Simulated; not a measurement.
# CuO, PBE +U: a self-consistent calculation at fixed positions

Program: an electronic-structure code (development build), plane waves with its own PAW datasets. The cell is a known structure type with other elements put in, at an estimated volume. It was generated, and needn't be a real material.

## Input

Lengths are in Å, energies in eV and positions fractional. Keys for the starting density, mixing and convergence are left out.

```yaml
crystal:
  lattice:
    - [0.0, 2.11116494, 2.11116494]
    - [2.11116494, 0.0, 2.11116494]
    - [2.11116494, 2.11116494, 0.0]
  atoms:
    - { symbol: Cu, position: [0.0, 0.0, 0.0], spin: 1.0 }
    - { symbol: O, position: [0.5, 0.5, 0.5] }
kpoints:
  mp_grid: { grid: [7, 7, 7], shift: [0.0, 0.0, 0.0] }
magnetization:
  spin_polarized: true
scf:
  occupations: { method: fermi_dirac }
hamiltonian:
  pseudopotentials: { kind: paw }
  xc: pbe
  hubbard:
    projectors: all-electron-ortho-atomic
    sites: [{ species: Cu, l: d, u_eff: 6.39 }]
basis:
  ecutwfc: 420
```

## Result

- Free energy: -7189.5818 eV per cell, -3594.7909 eV per atom (its zero depends on the PAW datasets)
- Energy extrapolated to zero smearing: -7189.5667 eV per cell
- Valence electrons: 25
- k-points at the start of the run: 20
- Spin: collinear
- Total spin moment of the cell: about 0.7 μB

Electrons near each atom are the smooth valence density's integral over a sphere (radii in Å: Cu 1.40, O 0.95). The spheres may overlap, only waves up to 11 Å⁻¹ are summed, and the values aren't ionic charges. The spin moments are the program's own, from other spheres that don't overlap.

| Atom | Electrons | Spin moment, μB |
|---|---|---|
| Cu 1 | 18.71 | 0.36 |
| O 2 | 5.58 | 0.33 |

Eigenvalues of the Hubbard occupation matrices (spin up; spin down):

- Cu 1 3d: 0.97 0.97 1.00 1.00 1.00; 0.81 0.81 1.00 1.00 1.00

Long-wave Fourier components of the smooth valence density, as its integral over the cell times exp(-iG·r), in electrons:

| h k l | d, Å | Re | Im |
|---|---|---|---|
| 0 0 1 | 2.438 | 9.34 | 0.00 |
| 0 1 0 | 2.438 | 9.34 | 0.00 |
| 1 0 0 | 2.438 | 9.34 | 0.00 |
| 1 1 1 | 2.438 | 9.34 | 0.00 |
| 0 1 1 | 2.111 | 15.1 | 0.00 |
| 1 0 1 | 2.111 | 15.1 | 0.00 |
| 1 1 0 | 2.111 | 15.1 | 0.00 |
| 0 1 -1 | 1.493 | 10.4 | 0.00 |
| 1 0 -1 | 1.493 | 10.4 | 0.00 |
| 1 1 2 | 1.493 | 10.4 | 0.00 |
| 1 -1 0 | 1.493 | 10.4 | 0.00 |
| 1 2 1 | 1.493 | 10.4 | 0.00 |
| 2 1 1 | 1.493 | 10.4 | 0.00 |
| 0 1 2 | 1.273 | 5.77 | 0.00 |

This state isn't known to be the ground state.
